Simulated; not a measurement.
# Ru4Sb8, a composed functional: a self-consistent calculation at fixed positions

Program: an electronic-structure code (development build), plane waves with its own PAW datasets. The cell is strained, with displaced atoms. It was generated, and needn't be a real material.

## Input

Lengths are in Å, energies in eV and positions fractional. Keys for the starting density, mixing and convergence are left out.

```yaml
crystal:
  lattice:
    - [6.071612, -0.008238, -0.000433]
    - [-0.009239, 6.771557, -0.012551]
    - [-0.000463, -0.011956, 6.458582]
  atoms:
    - { symbol: Ru, position: [0.974991, 0.996156, 0.001884] }
    - { symbol: Ru, position: [0.02147, 0.986842, 0.527392] }
    - { symbol: Ru, position: [0.48945, 0.490131, 0.296578] }
    - { symbol: Ru, position: [0.522324, 0.51201, 0.722001] }
    - { symbol: Sb, position: [0.180978, 0.353372, 0.962616] }
    - { symbol: Sb, position: [0.184012, 0.338712, 0.498795] }
    - { symbol: Sb, position: [0.82484, 0.629081, 0.017698] }
    - { symbol: Sb, position: [0.799954, 0.640178, 0.513311] }
    - { symbol: Sb, position: [0.683259, 0.173771, 0.251984] }
    - { symbol: Sb, position: [0.65008, 0.156592, 0.759672] }
    - { symbol: Sb, position: [0.310041, 0.854343, 0.235042] }
    - { symbol: Sb, position: [0.338215, 0.895161, 0.753902] }
kpoints:
  mp_grid: { grid: [3, 3, 3], shift: [0.5, 0.0, 0.0] }
magnetization:
  spin_polarized: false
scf:
  occupations: { method: fermi_dirac }
  lower_state_search: "off"
hamiltonian:
  pseudopotentials: { kind: paw }
  xc: { exchange: { rpw86: 0.47, pbe: 0.53 }, correlation: pbesol }
basis:
  ecutwfc: 420
```

## Result

- Free energy: -75770.0343 eV per cell, -6314.1695 eV per atom (its zero depends on the PAW datasets)
- Energy extrapolated to zero smearing: -75769.9416 eV per cell
- Valence electrons: 184
- k-points at the start of the run: 14
- Spin: not polarised

Electrons near each atom are the smooth valence density's integral over a sphere (radii in Å: Ru 1.40, Sb 1.40). The spheres may overlap, only waves up to 11 Å⁻¹ are summed, and the values aren't ionic charges.

| Atom | Electrons |
|---|---|
| Ru 1 | 15.17 |
| Ru 2 | 15.21 |
| Ru 3 | 15.41 |
| Ru 4 | 15.45 |
| Sb 5 | 13.14 |
| Sb 6 | 13.30 |
| Sb 7 | 13.17 |
| Sb 8 | 13.42 |
| Sb 9 | 13.20 |
| Sb 10 | 13.31 |
| Sb 11 | 13.14 |
| Sb 12 | 13.33 |

Long-wave Fourier components of the smooth valence density, as its integral over the cell times exp(-iG·r), in electrons:

| h k l | d, Å | Re | Im |
|---|---|---|---|
| 0 1 0 | 6.771 | -0.57 | -4.36 |
| 0 0 1 | 6.458 | -4.67 | 5.27 |
| 1 0 0 | 6.072 | -4.01 | 0.87 |
| 0 1 -1 | 4.682 | 4.40 | -3.36 |
| 0 1 1 | 4.665 | 7.95 | 3.79 |
| 1 -1 0 | 4.527 | 27.5 | -9.73 |
| 1 1 0 | 4.514 | 24.0 | -4.44 |
| 1 0 -1 | 4.424 | 6.14 | 3.78 |
| 1 0 1 | 4.423 | 7.35 | 1.21 |
| 1 -1 1 | 3.711 | -9.20 | 6.55 |
| 1 1 -1 | 3.705 | -7.80 | 10.6 |
| 1 -1 -1 | 3.703 | -10.5 | -0.34 |
| 1 1 1 | 3.696 | -1.14 | -3.38 |
| 0 2 0 | 3.386 | 23.8 | 2.76 |

This state isn't known to be the ground state.
